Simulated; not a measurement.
# Zn2SnCuS4, PBE0: a self-consistent calculation at fixed positions

Program: an electronic-structure code (development build), plane waves with its own PAW datasets. The cell is a crystal's, with a point defect. It was generated, and needn't be a real material.

## Input

Lengths are in Å, energies in eV and positions fractional. Keys for the starting density, mixing and convergence are left out.

```yaml
crystal:
  lattice:
    - [0.091775, 5.556661, -0.091225]
    - [5.327259, 0.091775, -0.047746]
    - [2.756649, 2.914271, -5.344819]
  atoms:
    - { symbol: Zn, position: [0.748598, 0.248236, 0.506269] }
    - { symbol: Zn, position: [0.24253, 0.757599, 0.500537] }
    - { symbol: Sn, position: [0.002711, 0.995665, 0.995466] }
    - { symbol: Cu, position: [0.501796, 0.504123, 0.000606] }
    - { symbol: S, position: [0.616842, 0.622265, 0.253866] }
    - { symbol: S, position: [0.38041, 0.876053, 0.739387] }
    - { symbol: S, position: [0.133017, 0.121132, 0.242413] }
    - { symbol: S, position: [0.880424, 0.362811, 0.766474] }
kpoints:
  mp_grid: { grid: [2, 2, 2], shift: [0, 0, 0] }
magnetization:
  spin_polarized: false
scf:
  occupations: { method: gaussian, width: 0.1845 }
hamiltonian:
  pseudopotentials: { kind: paw }
  xc: pbe0
basis:
  ecutwfc: 420
```

## Result

The hybrid ran on the mesh above. Its free energy and density were then corrected to a 4×4×4 mesh, by adding the change that a PBE run showed between the two meshes.

- Free energy: -22903.7846 eV per cell, -2862.9731 eV per atom (its zero depends on the PAW datasets)
- Valence electrons: 81
- k-points at the start of the run: 8
- Spin: not polarised

Electrons near each atom are the smooth valence density's integral over a sphere (radii in Å: Zn 1.40, Sn 1.40, Cu 1.40, S 1.32). The spheres may overlap, only waves up to 11 Å⁻¹ are summed, and the values aren't ionic charges.

| Atom | Electrons |
|---|---|
| Zn 1 | 11.39 |
| Zn 2 | 11.53 |
| Sn 3 | 12.72 |
| Cu 4 | 18.75 |
| S 5 | 5.53 |
| S 6 | 5.57 |
| S 7 | 5.53 |
| S 8 | 5.61 |

Long-wave Fourier components of the smooth valence density, as its integral over the cell times exp(-iG·r), in electrons:

| h k l | d, Å | Re | Im |
|---|---|---|---|
| 0 0 1 | 5.273 | 7.99 | 0.61 |
| 1 0 1 | 4.981 | -6.37 | 0.98 |
| 1 0 0 | 4.847 | -6.04 | -0.32 |
| 0 1 1 | 4.786 | -6.38 | 0.60 |
| 0 1 0 | 4.721 | -5.25 | 0.49 |
| 1 1 1 | 3.908 | 6.95 | -0.44 |
| 1 -1 0 | 3.780 | 6.88 | -0.70 |
| 1 1 2 | 3.195 | 40.9 | 11.0 |
| 1 -1 1 | 3.088 | 39.6 | -10.7 |
| 1 1 0 | 3.087 | 40.3 | -11.4 |
| 1 -1 -1 | 3.057 | 40.4 | 11.8 |
| 1 0 2 | 3.015 | -6.33 | 1.17 |
| 0 1 2 | 2.957 | -6.49 | 0.40 |
| 1 0 -1 | 2.926 | -6.00 | -0.24 |

This state isn't known to be the ground state.
